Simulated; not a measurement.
# AlO, PBE: a self-consistent calculation at fixed positions

Program: an electronic-structure code (development build), plane waves with its own PAW datasets. The system is an isolated atom, molecule or cluster in a periodic box.

## Input

Lengths are in Å, energies in eV and positions fractional. Keys for the starting density, mixing and convergence are left out.

```yaml
crystal:
  lattice:
    - [9.810985, 0.0, 0.0]
    - [0.0, 9.280739, 0.0]
    - [0.0, 0.0, 11.207283]
  atoms:
    - { symbol: Al, position: [0.143832, 0.732651, 0.173923] }
    - { symbol: O, position: [0.267764, 0.853481, 0.993554] }
kpoints:
  mp_grid: { grid: [1, 1, 1], shift: [0.0, 0.0, 0.0] }
magnetization:
  spin_polarized: false
scf:
  occupations: { method: fermi_dirac }
  lower_state_search: "off"
hamiltonian:
  pseudopotentials: { kind: paw }
  xc: pbe
basis:
  ecutwfc: 420
```

## Result

- Free energy: -1098.5085 eV per cell, -549.2543 eV per atom (its zero depends on the PAW datasets)
- Energy extrapolated to zero smearing: -1098.3827 eV per cell
- Valence electrons: 9
- k-points at the start of the run: 1
- Spin: not polarised

Electrons near each atom are the smooth valence density's integral over a sphere (radii in Å: Al 1.40, O 0.95). The spheres may overlap, only waves up to 11 Å⁻¹ are summed, and the values aren't ionic charges.

| Atom | Electrons |
|---|---|
| Al 1 | 1.44 |
| O 2 | 5.21 |

Long-wave Fourier components of the smooth valence density, as its integral over the cell times exp(-iG·r), in electrons:

| h k l | d, Å | Re | Im |
|---|---|---|---|
| 0 0 1 | 11.207 | 7.26 | -1.74 |
| 1 0 0 | 9.811 | 0.67 | -7.87 |
| 0 1 0 | 9.281 | 3.49 | 7.04 |
| 1 0 1 | 7.382 | -1.25 | -7.79 |
| 1 0 -1 | 7.382 | 0.91 | -5.55 |
| 0 1 1 | 7.148 | 5.04 | 5.97 |
| 0 1 -1 | 7.148 | 2.08 | 5.23 |
| 1 1 0 | 6.742 | 5.56 | -2.80 |
| 1 -1 0 | 6.742 | -6.68 | -4.04 |
| 1 1 1 | 5.777 | 5.92 | -4.32 |
| 1 1 -1 | 5.777 | 3.48 | -2.72 |
| 1 -1 1 | 5.777 | -6.23 | -2.29 |
| 1 -1 -1 | 5.777 | -4.90 | -4.39 |
| 0 0 2 | 5.604 | 4.77 | -0.75 |

This state isn't known to be the ground state.
